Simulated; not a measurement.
# Fe2Ni, PBE: a self-consistent calculation at fixed positions

Program: an electronic-structure code (development build), plane waves with its own PAW datasets. The cell is a known structure type with other elements put in, at an estimated volume. It was generated, and needn't be a real material.

## Input

Lengths are in Å, energies in eV and positions fractional. Keys for the starting density, mixing and convergence are left out.

```yaml
crystal:
  lattice:
    - [2.58244065, 0.0, 0.0]
    - [-1.29122033, 2.23645921, 0.0]
    - [0.0, 0.0, 6.32553343]
  atoms:
    - { symbol: Fe, position: [0.0, 0.0, 0.0], spin: 3.14, spin_axis: [-0.46391, 0.61866, 0.63408] }
    - { symbol: Ni, position: [0.333333333, 0.666666667, 0.333333333], spin: 1.57, spin_axis: [-0.99845, 0.00904, -0.05497] }
    - { symbol: Fe, position: [0.666666667, 0.333333333, 0.666666667], spin: 3.14, spin_axis: [-0.27575, -0.74176, -0.61136] }
kpoints:
  mp_grid: { grid: [8, 8, 3], shift: [0.0, 0.0, 0.5] }
magnetization:
  noncollinear: true
  spin_orbit: false
scf:
  occupations: { method: cold, width: 0.0321 }
hamiltonian:
  pseudopotentials: { kind: paw }
  xc: pbe
basis:
  ecutwfc: 420
```

## Result

The moments were held by a constraint that the input above leaves out: spin_locking {"lock_directions": true}.

- Free energy: -14800.3027 eV per cell, -4933.4342 eV per atom (its zero depends on the PAW datasets)
- Energy extrapolated to zero smearing: -14800.3031 eV per cell
- Valence electrons: 50
- k-points at the start of the run: 45
- Spin: spinor wavefunctions
- Total spin moment of the cell: about (-2.2, -0.3, 0.0) μB

Electrons near each atom are the smooth valence density's integral over a sphere (radii in Å: Fe 1.40, Ni 1.38). The spheres may overlap, only waves up to 11 Å⁻¹ are summed, and the values aren't ionic charges. The spin moments are the program's own, under a smooth weight round each atom that overlaps its neighbours', so an atom can show some of a neighbour's spin and they needn't add up to the total.

| Atom | Electrons | Spin moment (x, y, z), μB |
|---|---|---|
| Fe 1 | 15.79 | -1.10, 1.45, 1.49 |
| Ni 2 | 17.78 | -0.40, 0.00, -0.02 |
| Fe 3 | 15.79 | -0.66, -1.74, -1.44 |

Long-wave Fourier components of the smooth valence density, as its integral over the cell times exp(-iG·r), in electrons:

| h k l | d, Å | Re | Im |
|---|---|---|---|
| 0 0 1 | 6.325 | -1.05 | -1.81 |
| 0 0 2 | 3.163 | -1.10 | 1.90 |
| 0 1 0 | 2.236 | -1.08 | 1.86 |
| 1 0 0 | 2.236 | -1.08 | -1.86 |
| 1 -1 0 | 2.236 | -1.08 | 1.86 |
| 0 1 1 | 2.108 | 28.4 | 0.00 |
| 0 1 -1 | 2.108 | -1.07 | -1.85 |
| 1 0 1 | 2.108 | -1.07 | 1.85 |
| 1 0 -1 | 2.108 | 28.4 | 0.00 |
| 1 -1 1 | 2.108 | 28.4 | 0.00 |
| 1 -1 -1 | 2.108 | -1.07 | -1.85 |
| 0 0 3 | 2.108 | 28.5 | 0.00 |
| 0 1 2 | 1.826 | -1.01 | -1.75 |
| 0 1 -2 | 1.826 | 24.8 | 0.00 |
